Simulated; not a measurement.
# Si8N4, a composed functional: a self-consistent calculation at fixed positions

Program: an electronic-structure code (development build), plane waves with its own PAW datasets. The cell is a known structure type with other elements put in, at an estimated volume. It was generated, and needn't be a real material.

## Input

Lengths are in Å, energies in eV and positions fractional. Keys for the starting density, mixing and convergence are left out.

```yaml
crystal:
  lattice:
    - [5.821596, 0.0, 0.0]
    - [0.0, 3.167323, 0.0]
    - [0.0, 0.0, 7.876547]
  atoms:
    - { symbol: Si, position: [0.865, 0.25, 0.0407] }
    - { symbol: Si, position: [0.635, 0.75, 0.5407] }
    - { symbol: Si, position: [0.365, 0.25, 0.4593] }
    - { symbol: Si, position: [0.135, 0.75, 0.9593] }
    - { symbol: "N", position: [0.2498, 0.25, 0.1716] }
    - { symbol: "N", position: [0.2502, 0.75, 0.6716] }
    - { symbol: "N", position: [0.7498, 0.25, 0.3284] }
    - { symbol: "N", position: [0.7502, 0.75, 0.8284] }
    - { symbol: Si, position: [0.9369, 0.25, 0.6319] }
    - { symbol: Si, position: [0.5631, 0.75, 0.1319] }
    - { symbol: Si, position: [0.4369, 0.25, 0.8681] }
    - { symbol: Si, position: [0.0631, 0.75, 0.3681] }
kpoints:
  mp_grid: { grid: [3, 6, 3], shift: [0.0, 0.0, 0.0] }
magnetization:
  spin_polarized: false
scf:
  occupations: { method: fermi_dirac }
  lower_state_search: "off"
hamiltonian:
  pseudopotentials: { kind: paw }
  xc: { exchange: rpbe, correlation: lyp }
basis:
  ecutwfc: 420
```

## Result

- Free energy: -6644.1215 eV per cell, -553.6768 eV per atom (its zero depends on the PAW datasets)
- Energy extrapolated to zero smearing: -6644.0297 eV per cell
- Valence electrons: 52
- k-points at the start of the run: 16
- Spin: not polarised

Electrons near each atom are the smooth valence density's integral over a sphere (radii in Å: Si 1.40, N 1.02). The spheres may overlap, only waves up to 11 Å⁻¹ are summed, and the values aren't ionic charges.

| Atom | Electrons |
|---|---|
| Si 1 | 3.59 |
| Si 2 | 3.59 |
| Si 3 | 3.59 |
| Si 4 | 3.59 |
| N 5 | 4.62 |
| N 6 | 4.62 |
| N 7 | 4.62 |
| N 8 | 4.62 |
| Si 9 | 3.23 |
| Si 10 | 3.23 |
| Si 11 | 3.23 |
| Si 12 | 3.23 |

Long-wave Fourier components of the smooth valence density, as its integral over the cell times exp(-iG·r), in electrons:

| h k l | d, Å | Re | Im |
|---|---|---|---|
| 1 0 1 | 4.682 | 0.21 | 0.00 |
| 1 0 -1 | 4.682 | 0.21 | 0.00 |
| 0 0 2 | 3.938 | -2.64 | 0.00 |
| 1 0 2 | 3.262 | -7.90 | 0.00 |
| 1 0 -2 | 3.262 | 7.90 | 0.00 |
| 0 1 1 | 2.939 | -9.97 | 0.00 |
| 0 1 -1 | 2.939 | 9.97 | 0.00 |
| 2 0 0 | 2.911 | -11.0 | 0.00 |
| 2 0 1 | 2.730 | -0.90 | 0.00 |
| 2 0 -1 | 2.730 | 0.90 | 0.00 |
| 1 1 1 | 2.623 | -4.55 | 0.00 |
| 1 1 -1 | 2.623 | -4.55 | 0.00 |
| 1 -1 1 | 2.623 | 4.55 | 0.00 |
| 1 -1 -1 | 2.623 | 4.55 | 0.00 |

This state isn't known to be the ground state.
